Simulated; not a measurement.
# SbSe4Na3, r2SCAN: a self-consistent calculation at fixed positions

Program: an electronic-structure code (development build), plane waves with its own PAW datasets. The cell is disordered. It was generated, and needn't be a real material.

## Input

Lengths are in Å, energies in eV and positions fractional. Keys for the starting density, mixing and convergence are left out.

```yaml
crystal:
  lattice:
    - [6.050917, 0.349207, -0.449939]
    - [1.15647, 5.95531, -0.970229]
    - [-0.491153, 0.652283, 6.252739]
  atoms:
    - { symbol: Sb, position: [0.590183, 0.584882, 0.643288] }
    - { symbol: Se, position: [0.943228, 0.294188, 0.415555] }
    - { symbol: Se, position: [0.505997, 0.788321, 0.164766] }
    - { symbol: Se, position: [0.505159, 0.202233, 0.377063] }
    - { symbol: Se, position: [0.669649, 0.333245, 0.027577] }
    - { symbol: Na, position: [0.925123, 0.847754, 0.916512] }
    - { symbol: Na, position: [0.076464, 0.748709, 0.427866] }
    - { symbol: Na, position: [0.316522, 0.099235, 0.779986] }
kpoints:
  mp_grid: { grid: [3, 3, 3], shift: [0.5, 0.5, 0.0] }
magnetization:
  spin_polarized: false
scf:
  occupations: { method: gaussian, width: 0.0532 }
  lower_state_search: "off"
hamiltonian:
  pseudopotentials: { kind: paw }
  xc: r2scan
basis:
  ecutwfc: 500
```

## Result

- Free energy: -32879.3553 eV per cell, -4109.9194 eV per atom (its zero depends on the PAW datasets)
- Energy extrapolated to zero smearing: -32879.3524 eV per cell
- Valence electrons: 106
- k-points at the start of the run: 14
- Spin: not polarised

Electrons near each atom are the smooth valence density's integral over a sphere (radii in Å: Sb 1.40, Se 1.40, Na 1.40). The spheres may overlap, only waves up to 11 Å⁻¹ are summed, and the values aren't ionic charges.

| Atom | Electrons |
|---|---|
| Sb 1 | 12.93 |
| Se 2 | 14.84 |
| Se 3 | 14.83 |
| Se 4 | 14.80 |
| Se 5 | 14.87 |
| Na 6 | 8.18 |
| Na 7 | 8.18 |
| Na 8 | 8.24 |

Long-wave Fourier components of the smooth valence density, as the integral over the cell of the density times exp(-iG·r), in electrons:

| h k l | d, Å | Re | Im |
|---|---|---|---|
| 0 0 1 | 6.235 | -8.00 | -13.8 |
| 0 1 0 | 5.937 | -3.33 | -9.64 |
| 1 0 0 | 5.826 | -22.0 | 17.9 |
| 1 1 0 | 4.794 | 10.5 | -13.8 |
| 1 0 -1 | 4.567 | -12.8 | 3.22 |
| 0 1 -1 | 4.378 | 12.5 | 11.3 |
| 0 1 1 | 4.225 | 0.45 | 7.40 |
| 1 1 -1 | 4.080 | 4.06 | 2.00 |
| 1 0 1 | 4.002 | -5.34 | 13.3 |
| 1 -1 0 | 3.723 | -5.36 | -16.9 |
| 1 1 1 | 3.571 | 7.44 | 0.34 |
| 1 -1 -1 | 3.287 | -6.97 | -24.8 |
| 0 0 2 | 3.118 | 10.2 | 12.0 |
| 1 -1 1 | 3.113 | 14.6 | 19.0 |

This state isn't known to be the ground state.
